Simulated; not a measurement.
# Ga2Pt2Mn2, PBE: a self-consistent calculation at fixed positions

Program: an electronic-structure code (development build), plane waves with its own PAW datasets. The cell is strained, with displaced atoms. It was generated, and needn't be a real material.

## Input

Lengths are in Å, energies in eV and positions fractional. Keys for the starting density, mixing and convergence are left out.

```yaml
crystal:
  lattice:
    - [4.308968, 0.017342, 0.029106]
    - [-2.139465, 3.750083, -0.064597]
    - [0.037499, -0.074449, 5.541592]
  atoms:
    - { symbol: Ga, position: [0.285118, 0.554147, 0.725874] }
    - { symbol: Ga, position: [0.559769, 0.207279, 0.214855] }
    - { symbol: Pt, position: [0.335448, 0.63484, 0.221994] }
    - { symbol: Pt, position: [0.667769, 0.301217, 0.768127] }
    - { symbol: Mn, position: [0.128767, 0.006782, 0.98039], spin: 4.5, spin_axis: [-0.98454, 0.17515, 0.001] }
    - { symbol: Mn, position: [0.058119, 0.068655, 0.463551], spin: 4.5, spin_axis: [-0.73229, 0.62783, -0.26379] }
kpoints:
  mp_grid: { grid: [5, 5, 3], shift: [0.5, 0.0, 0.0] }
magnetization:
  noncollinear: true
  spin_orbit: false
scf:
  occupations: { method: fermi_dirac }
hamiltonian:
  pseudopotentials: { kind: paw }
  xc: pbe
basis:
  ecutwfc: 420
```

## Result

- Free energy: -40408.2906 eV per cell, -6734.7151 eV per atom (its zero depends on the PAW datasets)
- Energy extrapolated to zero smearing: -40408.2349 eV per cell
- Valence electrons: 92
- k-points at the start of the run: 38
- Spin: spinor wavefunctions
- Total spin moment of the cell: about (-4.9, 2.3, -0.8) μB

Electrons near each atom are the smooth valence density's integral over a sphere (radii in Å: Ga 1.40, Pt 1.40, Mn 1.40). The spheres may overlap, only waves up to 11 Å⁻¹ are summed, and the values aren't ionic charges. The spin moments are the program's own, under a smooth weight round each atom that overlaps its neighbours', so an atom can show some of a neighbour's spin and they needn't add up to the total.

| Atom | Electrons | Spin moment (x, y, z), μB |
|---|---|---|
| Ga 1 | 12.61 | -0.01, 0.01, -0.01 |
| Ga 2 | 13.12 | -0.08, 0.00, 0.01 |
| Pt 3 | 17.32 | -0.11, 0.07, -0.03 |
| Pt 4 | 17.27 | -0.16, 0.01, 0.01 |
| Mn 5 | 14.90 | -2.83, -0.51, 0.54 |
| Mn 6 | 14.43 | -1.50, 2.58, -1.23 |

Long-wave Fourier components of the smooth valence density, as the integral over the cell of the density times exp(-iG·r), in electrons:

| h k l | d, Å | Re | Im |
|---|---|---|---|
| 0 0 1 | 5.540 | 5.49 | -1.10 |
| 0 1 0 | 3.758 | 2.78 | -14.4 |
| 1 0 0 | 3.751 | -5.70 | -18.7 |
| 1 -1 0 | 3.724 | 0.21 | -2.71 |
| 0 1 -1 | 3.149 | -4.96 | 9.94 |
| 1 -1 1 | 3.127 | -1.62 | -11.4 |
| 1 0 -1 | 3.108 | 1.28 | -7.62 |
| 1 0 1 | 3.104 | -12.5 | 2.80 |
| 0 1 1 | 3.072 | 7.42 | -6.42 |
| 1 -1 -1 | 3.056 | -8.59 | -8.88 |
| 0 0 2 | 2.770 | -16.9 | -0.74 |
| 0 1 -2 | 2.259 | 24.2 | -5.55 |
| 1 -1 2 | 2.250 | 30.1 | -1.15 |
| 1 0 -2 | 2.230 | 29.6 | -13.1 |

This state isn't known to be the ground state.
